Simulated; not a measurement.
# PrCuGa3LiZnP, r2SCAN: a self-consistent calculation at fixed positions

Program: an electronic-structure code (development build), plane waves with its own PAW datasets. The cell is a stack of two films. It was generated, and needn't be a real material.

## Input

Lengths are in Å, energies in eV and positions fractional. Keys for the starting density, mixing and convergence are left out.

```yaml
crystal:
  lattice:
    - [4.208706, -0.013253, -0.001718]
    - [0.013253, -4.200244, -0.0067]
    - [-0.003599, 0.014041, 8.84632]
  atoms:
    - { symbol: Pr, position: [0.306736, 0.728987, 0.551047], spin: 2.0 }
    - { symbol: Cu, position: [0.356204, 0.681703, 0.083197], spin: 1.0 }
    - { symbol: Ga, position: [0.723608, 0.715252, 0.226195] }
    - { symbol: Ga, position: [0.281299, 0.345226, 0.235799] }
    - { symbol: Ga, position: [0.754078, 0.242109, 0.391198] }
    - { symbol: Li, position: [0.411367, 0.285063, 0.86955] }
    - { symbol: Zn, position: [0.922605, 0.811043, 0.872615] }
    - { symbol: P, position: [0.974543, 0.338896, 0.709517] }
kpoints:
  mp_grid: { grid: [4, 4, 2], shift: [0.0, 0.0, 0.5] }
magnetization:
  spin_polarized: true
scf:
  occupations: { method: gaussian, width: 0.1843 }
hamiltonian:
  pseudopotentials: { kind: paw }
  xc: r2scan
basis:
  ecutwfc: 500
```

## Result

- Free energy: -29240.8569 eV per cell, -3655.1071 eV per atom (its zero depends on the PAW datasets)
- Energy extrapolated to zero smearing: -29240.8284 eV per cell
- Valence electrons: 91
- k-points at the start of the run: 16
- Spin: collinear
- Total spin moment of the cell: about 2.4 μB

Electrons near each atom are the smooth valence density's integral over a sphere (radii in Å: Pr 1.40, Cu 1.40, Ga 1.40, Li 1.40, Zn 1.40, P 1.39). The spheres may overlap, only waves up to 11 Å⁻¹ are summed, and the values aren't ionic charges. The spin moments are the program's own, from other spheres that don't overlap.

| Atom | Electrons | Spin moment, μB |
|---|---|---|
| Pr 1 | 10.49 | 2.17 |
| Cu 2 | 19.19 | 0.00 |
| Ga 3 | 12.54 | 0.00 |
| Ga 4 | 12.60 | 0.00 |
| Ga 5 | 12.22 | 0.00 |
| Li 6 | 2.79 | 0.00 |
| Zn 7 | 11.12 | 0.00 |
| P 8 | 4.58 | -0.01 |

Long-wave Fourier components of the smooth valence density, as its integral over the cell times exp(-iG·r), in electrons:

| h k l | d, Å | Re | Im |
|---|---|---|---|
| 0 0 1 | 8.846 | 7.02 | -23.3 |
| 0 0 2 | 4.423 | -6.74 | -3.33 |
| 1 0 0 | 4.209 | -6.75 | -6.04 |
| 0 1 0 | 4.200 | -14.2 | 18.3 |
| 1 0 -1 | 3.802 | -2.47 | -24.3 |
| 1 0 1 | 3.799 | -3.19 | 5.58 |
| 0 1 -1 | 3.799 | -0.95 | 8.23 |
| 0 1 1 | 3.790 | -6.11 | 30.8 |
| 0 1 -2 | 3.051 | -14.1 | -1.50 |
| 1 0 -2 | 3.050 | 19.3 | -23.3 |
| 1 0 2 | 3.048 | -28.6 | 6.80 |
| 0 1 2 | 3.041 | 22.6 | 20.6 |
| 1 1 0 | 2.982 | 11.7 | 7.17 |
| 1 -1 0 | 2.964 | 3.41 | 13.9 |

This state isn't known to be the ground state. An open f shell has many self-consistent states, and a run often ends in a higher one.
